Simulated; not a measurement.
# LaScSe2, a composed functional: a self-consistent calculation at fixed positions

Program: an electronic-structure code (development build), plane waves with its own PAW datasets. The cell is a known structure type with other elements put in, at an estimated volume. It was generated, and needn't be a real material.

## Input

Lengths are in Å, energies in eV and positions fractional. Keys for the starting density, mixing and convergence are left out.

```yaml
crystal:
  lattice:
    - [2.011883, 3.484684, 0.0]
    - [-2.011883, 3.484684, 0.0]
    - [0.0, -2.323119, 7.087018]
  atoms:
    - { symbol: La, position: [0.0, 0.0, 0.0] }
    - { symbol: Sc, position: [0.5, 0.5, 0.5] }
    - { symbol: Se, position: [0.23958, 0.23958, 0.71874] }
    - { symbol: Se, position: [0.76042, 0.76042, 0.28126] }
kpoints:
  mp_grid: { grid: [3, 3, 2], shift: [0, 0, 0] }
magnetization:
  spin_polarized: false
scf:
  occupations: { method: fermi_dirac }
hamiltonian:
  pseudopotentials: { kind: paw }
  xc:
    exchange: hjs_pbesol
    correlation: pbesol
    exx: { coeff: 0.349, omega: 0.206 }
basis:
  ecutwfc: 420
```

## Result

The hybrid ran on the mesh above. Its free energy and density were then corrected to a 5×5×3 mesh, by adding the change that a PBEsol run showed between the two meshes.

- Free energy: -19218.1146 eV per cell, -4804.5286 eV per atom (its zero depends on the PAW datasets)
- Valence electrons: 54
- k-points at the start of the run: 8
- Spin: not polarised

Electrons near each atom are the smooth valence density's integral over a sphere (radii in Å: La 1.40, Sc 1.40, Se 1.40). The spheres may overlap, only waves up to 11 Å⁻¹ are summed, and the values aren't ionic charges.

| Atom | Electrons |
|---|---|
| La 1 | 8.17 |
| Sc 2 | 9.31 |
| Se 3 | 15.18 |
| Se 4 | 15.18 |

Long-wave Fourier components of the smooth valence density, as its integral over the cell times exp(-iG·r), in electrons:

| h k l | d, Å | Re | Im |
|---|---|---|---|
| 0 0 1 | 7.087 | -6.55 | 0.00 |
| 0 0 2 | 3.543 | -10.1 | 0.00 |
| 1 0 0 | 3.439 | -0.47 | 0.00 |
| 0 1 0 | 3.439 | -0.47 | 0.00 |
| 1 1 -1 | 3.439 | -0.46 | 0.00 |
| 1 0 -1 | 3.311 | -11.7 | 0.00 |
| 0 1 -1 | 3.311 | -11.7 | 0.00 |
| 1 1 0 | 3.311 | -11.7 | 0.00 |
| 1 0 1 | 2.914 | 30.4 | 0.00 |
| 1 1 -2 | 2.914 | 30.4 | 0.00 |
| 0 1 1 | 2.914 | 30.4 | 0.00 |
| 1 0 -2 | 2.695 | 4.08 | 0.00 |
| 0 1 -2 | 2.695 | 4.08 | 0.00 |
| 1 1 1 | 2.695 | 4.07 | 0.00 |

This state isn't known to be the ground state.
